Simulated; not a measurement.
# Cu2La, a composed functional: a self-consistent calculation at fixed positions

Program: an electronic-structure code (development build), plane waves with its own PAW datasets. The cell matches entry 2310318 of the Crystallography Open Database, at 1.041 times its volume per atom.

## Input

Lengths are in Å, energies in eV and positions fractional. Keys for the starting density, mixing and convergence are left out.

```yaml
crystal:
  lattice:
    - [4.405224, 0.0, 0.0]
    - [-2.202612, 3.81504, 0.0]
    - [0.0, 0.0, 3.858879]
  atoms:
    - { symbol: Cu, position: [0.3333, 0.6667, 0.5] }
    - { symbol: Cu, position: [0.6666, 0.3333, 0.5] }
    - { symbol: La, position: [0.0, 0.0, 0.0] }
kpoints:
  mp_grid: { grid: [3, 3, 3], shift: [0, 0, 0] }
magnetization:
  spin_polarized: false
scf:
  occupations: { method: fermi_dirac }
hamiltonian:
  pseudopotentials: { kind: paw }
  xc:
    exchange: pbe
    correlation: pbe
    exx: { coeff: 0.114, omega: 0.244 }
basis:
  ecutwfc: 420
```

## Result

The hybrid ran on the mesh above. Its free energy and density were then corrected to a 5×5×5 mesh, by adding the change that a PBE run showed between the two meshes.

- Free energy: -19502.1442 eV per cell, -6500.7147 eV per atom (its zero depends on the PAW datasets)
- Valence electrons: 49
- k-points at the start of the run: 8
- Spin: not polarised

Electrons near each atom are the smooth valence density's integral over a sphere (radii in Å: Cu 1.40, La 1.40). The spheres may overlap, only waves up to 11 Å⁻¹ are summed, and the values aren't ionic charges.

| Atom | Electrons |
|---|---|
| Cu 1 | 18.52 |
| Cu 2 | 18.52 |
| La 3 | 8.27 |

Long-wave Fourier components of the smooth valence density, as its integral over the cell times exp(-iG·r), in electrons:

| h k l | d, Å | Re | Im |
|---|---|---|---|
| 0 0 1 | 3.859 | -26.5 | 0.00 |
| 0 1 0 | 3.815 | -10.4 | 0.00 |
| 1 0 0 | 3.815 | -10.4 | -0.01 |
| 1 -1 0 | 3.815 | -10.4 | -0.01 |
| 0 1 1 | 2.713 | 17.2 | 0.00 |
| 0 1 -1 | 2.713 | 17.2 | 0.00 |
| 1 0 1 | 2.713 | 17.2 | 0.00 |
| 1 0 -1 | 2.713 | 17.2 | 0.00 |
| 1 -1 1 | 2.713 | 17.2 | 0.00 |
| 1 -1 -1 | 2.713 | 17.2 | 0.00 |
| 1 1 0 | 2.203 | 26.3 | 0.01 |
| 1 -2 0 | 2.203 | 26.3 | 0.01 |
| 2 -1 0 | 2.203 | 26.3 | 0.02 |
| 0 0 2 | 1.929 | 23.3 | 0.00 |

This state isn't known to be the ground state.
